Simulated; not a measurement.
# Cs2NiF6Na, a composed functional: a self-consistent calculation at fixed positions

Program: an electronic-structure code (development build), plane waves with its own PAW datasets. The cell is a known structure type with other elements put in, at an estimated volume. It was generated, and needn't be a real material.

## Input

Lengths are in Å, energies in eV and positions fractional. Keys for the starting density, mixing and convergence are left out.

```yaml
crystal:
  lattice:
    - [0.0, 4.38930907, 4.38930907]
    - [4.38930907, 0.0, 4.38930907]
    - [4.38930907, 4.38930907, 0.0]
  atoms:
    - { symbol: Cs, position: [0.25, 0.25, 0.25] }
    - { symbol: Cs, position: [0.75, 0.75, 0.75] }
    - { symbol: Ni, position: [0.0, 0.0, 0.0] }
    - { symbol: F, position: [0.7769, 0.2231, 0.2231] }
    - { symbol: F, position: [0.2231, 0.7769, 0.2231] }
    - { symbol: F, position: [0.2231, 0.7769, 0.7769] }
    - { symbol: F, position: [0.7769, 0.2231, 0.7769] }
    - { symbol: F, position: [0.2231, 0.2231, 0.7769] }
    - { symbol: F, position: [0.7769, 0.7769, 0.2231] }
    - { symbol: Na, position: [0.5, 0.5, 0.5] }
kpoints:
  mp_grid: { grid: [4, 4, 4], shift: [0.0, 0.0, 0.0] }
magnetization:
  spin_polarized: false
scf:
  occupations: { method: gaussian, width: 0.0206 }
  lower_state_search: "off"
hamiltonian:
  pseudopotentials: { kind: paw }
  xc: { exchange: r2scan, correlation: pbesol }
basis:
  ecutwfc: 500
```

## Result

- Free energy: -23608.4625 eV per cell, -2360.8463 eV per atom (its zero depends on the PAW datasets)
- Energy extrapolated to zero smearing: -23608.4617 eV per cell
- Valence electrons: 87
- k-points at the start of the run: 8
- Spin: not polarised

Electrons near each atom are the smooth valence density's integral over a sphere (radii in Å: Cs 1.40, Ni 1.38, F 0.96, Na 1.40). The spheres may overlap, only waves up to 11 Å⁻¹ are summed, and the values aren't ionic charges.

| Atom | Electrons |
|---|---|
| Cs 1 | 6.71 |
| Cs 2 | 6.71 |
| Ni 3 | 17.84 |
| F 4 | 6.71 |
| F 5 | 6.71 |
| F 6 | 6.71 |
| F 7 | 6.71 |
| F 8 | 6.71 |
| F 9 | 6.71 |
| Na 10 | 8.24 |

Long-wave Fourier components of the smooth valence density, as the integral over the cell of the density times exp(-iG·r), in electrons:

| h k l | d, Å | Re | Im |
|---|---|---|---|
| 0 0 1 | 5.068 | 14.6 | 0.00 |
| 0 1 0 | 5.068 | 14.6 | 0.00 |
| 1 0 0 | 5.068 | 14.6 | 0.00 |
| 1 1 1 | 5.068 | 14.6 | 0.00 |
| 0 1 1 | 4.389 | 25.7 | 0.00 |
| 1 0 1 | 4.389 | 25.7 | 0.00 |
| 1 1 0 | 4.389 | 25.7 | 0.00 |
| 0 1 -1 | 3.104 | 16.6 | 0.00 |
| 1 0 -1 | 3.104 | 16.6 | 0.00 |
| 1 1 2 | 3.104 | 16.6 | 0.00 |
| 1 2 1 | 3.104 | 16.6 | 0.00 |
| 1 -1 0 | 3.104 | 16.6 | 0.00 |
| 2 1 1 | 3.104 | 16.6 | 0.00 |
| 0 1 2 | 2.647 | 4.65 | 0.00 |

This state isn't known to be the ground state. Spin polarisation was switched off, and a magnetic state may lie much lower.
